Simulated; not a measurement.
# Cd2V4O8, PBE: a self-consistent calculation at fixed positions

Program: an electronic-structure code (development build), plane waves with its own PAW datasets. The cell matches entry 9012330 of the Crystallography Open Database, at 1.018 times its volume per atom.

## Input

Lengths are in Å, energies in eV and positions fractional. Keys for the starting density, mixing and convergence are left out.

```yaml
crystal:
  lattice:
    - [0.0, 4.372946, 4.372946]
    - [4.372946, 0.0, 4.372946]
    - [4.372946, 4.372946, 0.0]
  atoms:
    - { symbol: Cd, position: [0.0, 0.0, 0.0] }
    - { symbol: Cd, position: [0.25, 0.25, 0.25] }
    - { symbol: V, position: [0.625, 0.625, 0.625] }
    - { symbol: V, position: [0.125, 0.625, 0.625] }
    - { symbol: V, position: [0.625, 0.625, 0.125] }
    - { symbol: V, position: [0.625, 0.125, 0.625] }
    - { symbol: O, position: [0.394, 0.394, 0.394] }
    - { symbol: O, position: [0.432, 0.856, 0.856] }
    - { symbol: O, position: [0.394, 0.394, 0.818] }
    - { symbol: O, position: [0.856, 0.432, 0.856] }
    - { symbol: O, position: [0.818, 0.394, 0.394] }
    - { symbol: O, position: [0.856, 0.856, 0.856] }
    - { symbol: O, position: [0.394, 0.818, 0.394] }
    - { symbol: O, position: [0.856, 0.856, 0.432] }
kpoints:
  mp_grid: { grid: [4, 4, 4], shift: [0.0, 0.0, 0.0] }
magnetization:
  spin_polarized: false
scf:
  occupations: { method: fermi_dirac }
  lower_state_search: "off"
hamiltonian:
  pseudopotentials: { kind: paw }
  xc: pbe
basis:
  ecutwfc: 420
```

## Result

- Free energy: -32702.9378 eV per cell, -2335.9241 eV per atom (its zero depends on the PAW datasets)
- Energy extrapolated to zero smearing: -32702.6193 eV per cell
- Valence electrons: 140
- k-points at the start of the run: 8
- Spin: not polarised

Electrons near each atom are the smooth valence density's integral over a sphere (radii in Å: Cd 1.40, V 1.40, O 0.95). The spheres may overlap, only waves up to 11 Å⁻¹ are summed, and the values aren't ionic charges.

| Atom | Electrons |
|---|---|
| Cd 1 | 18.81 |
| Cd 2 | 18.81 |
| V 3 | 12.70 |
| V 4 | 12.70 |
| V 5 | 12.70 |
| V 6 | 12.70 |
| O 7 | 5.71 |
| O 8 | 5.71 |
| O 9 | 5.71 |
| O 10 | 5.71 |
| O 11 | 5.71 |
| O 12 | 5.71 |
| O 13 | 5.71 |
| O 14 | 5.71 |

Long-wave Fourier components of the smooth valence density, as its integral over the cell times exp(-iG·r), in electrons:

| h k l | d, Å | Re | Im |
|---|---|---|---|
| 0 0 1 | 5.049 | -3.65 | 3.65 |
| 0 1 0 | 5.049 | -3.65 | 3.65 |
| 1 0 0 | 5.049 | -3.65 | 3.65 |
| 1 1 1 | 5.049 | -3.65 | -3.65 |
| 0 1 -1 | 3.092 | 29.5 | 0.00 |
| 1 0 -1 | 3.092 | 29.5 | 0.00 |
| 1 1 2 | 3.092 | 29.5 | 0.00 |
| 1 2 1 | 3.092 | 29.5 | 0.00 |
| 1 -1 0 | 3.092 | 29.5 | 0.00 |
| 2 1 1 | 3.092 | 29.5 | 0.00 |
| 0 1 2 | 2.637 | 21.4 | 21.4 |
| 0 2 1 | 2.637 | 21.4 | 21.4 |
| 1 0 2 | 2.637 | 21.4 | 21.4 |
| 1 1 -1 | 2.637 | 21.4 | -21.4 |

This state isn't known to be the ground state.
